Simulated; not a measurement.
# LaAs2B2, r2SCAN +U: a self-consistent calculation at fixed positions

Program: an electronic-structure code (development build), plane waves with its own PAW datasets. The cell is a known structure type with other elements put in, at an estimated volume. It was generated, and needn't be a real material.

## Input

Lengths are in Å, energies in eV and positions fractional. Keys for the starting density, mixing and convergence are left out.

```yaml
crystal:
  lattice:
    - [0.0, 3.949831, 0.0]
    - [3.949831, 0.0, 0.0]
    - [1.974915, 1.974915, -5.579385]
  atoms:
    - { symbol: La, position: [0.0, 0.0, 0.0] }
    - { symbol: As, position: [0.75, 0.25, 0.5] }
    - { symbol: As, position: [0.25, 0.75, 0.5] }
    - { symbol: B, position: [0.375, 0.375, 0.25] }
    - { symbol: B, position: [0.625, 0.625, 0.75] }
kpoints:
  mp_grid: { grid: [5, 5, 3], shift: [0.5, 0.5, 0.5] }
magnetization:
  spin_polarized: false
scf:
  occupations: { method: fermi_dirac }
  lower_state_search: "off"
hamiltonian:
  pseudopotentials: { kind: paw }
  xc: r2scan
  hubbard:
    projectors: all-electron-ortho-atomic
    sites: [{ species: La, l: d, u_eff: 3.13 }]
basis:
  ecutwfc: 500
```

## Result

- Free energy: -16301.7371 eV per cell, -3260.3474 eV per atom (its zero depends on the PAW datasets)
- Energy extrapolated to zero smearing: -16301.6831 eV per cell
- Valence electrons: 47
- k-points at the start of the run: 24
- Spin: not polarised

Electrons near each atom are the smooth valence density's integral over a sphere (radii in Å: La 1.40, As 1.40, B 1.15). The spheres may overlap, only waves up to 11 Å⁻¹ are summed, and the values aren't ionic charges.

| Atom | Electrons |
|---|---|
| La 1 | 8.10 |
| As 2 | 14.16 |
| As 3 | 14.16 |
| B 4 | 2.49 |
| B 5 | 2.49 |

Eigenvalues of the Hubbard occupation matrices (for one spin):

- La 1 5d: 0.13 0.16 0.16 0.17 0.20

Long-wave Fourier components of the smooth valence density, as its integral over the cell times exp(-iG·r), in electrons:

| h k l | d, Å | Re | Im |
|---|---|---|---|
| 0 0 1 | 5.579 | -18.4 | 0.00 |
| 0 1 1 | 3.724 | 2.76 | 0.00 |
| 1 0 1 | 3.724 | 2.76 | 0.00 |
| 0 1 0 | 3.724 | 2.77 | 0.00 |
| 1 0 0 | 3.724 | 2.77 | 0.00 |
| 1 -1 0 | 2.793 | -13.3 | 0.00 |
| 1 1 1 | 2.793 | -13.3 | 0.00 |
| 0 0 2 | 2.790 | 20.2 | 0.00 |
| 0 1 2 | 2.708 | 4.80 | 0.00 |
| 0 1 -1 | 2.708 | 4.80 | 0.00 |
| 1 0 2 | 2.708 | 4.80 | 0.00 |
| 1 0 -1 | 2.708 | 4.80 | 0.00 |
| 1 1 0 | 2.498 | 20.4 | 0.00 |
| 1 1 2 | 2.498 | 20.4 | 0.00 |

This state isn't known to be the ground state.
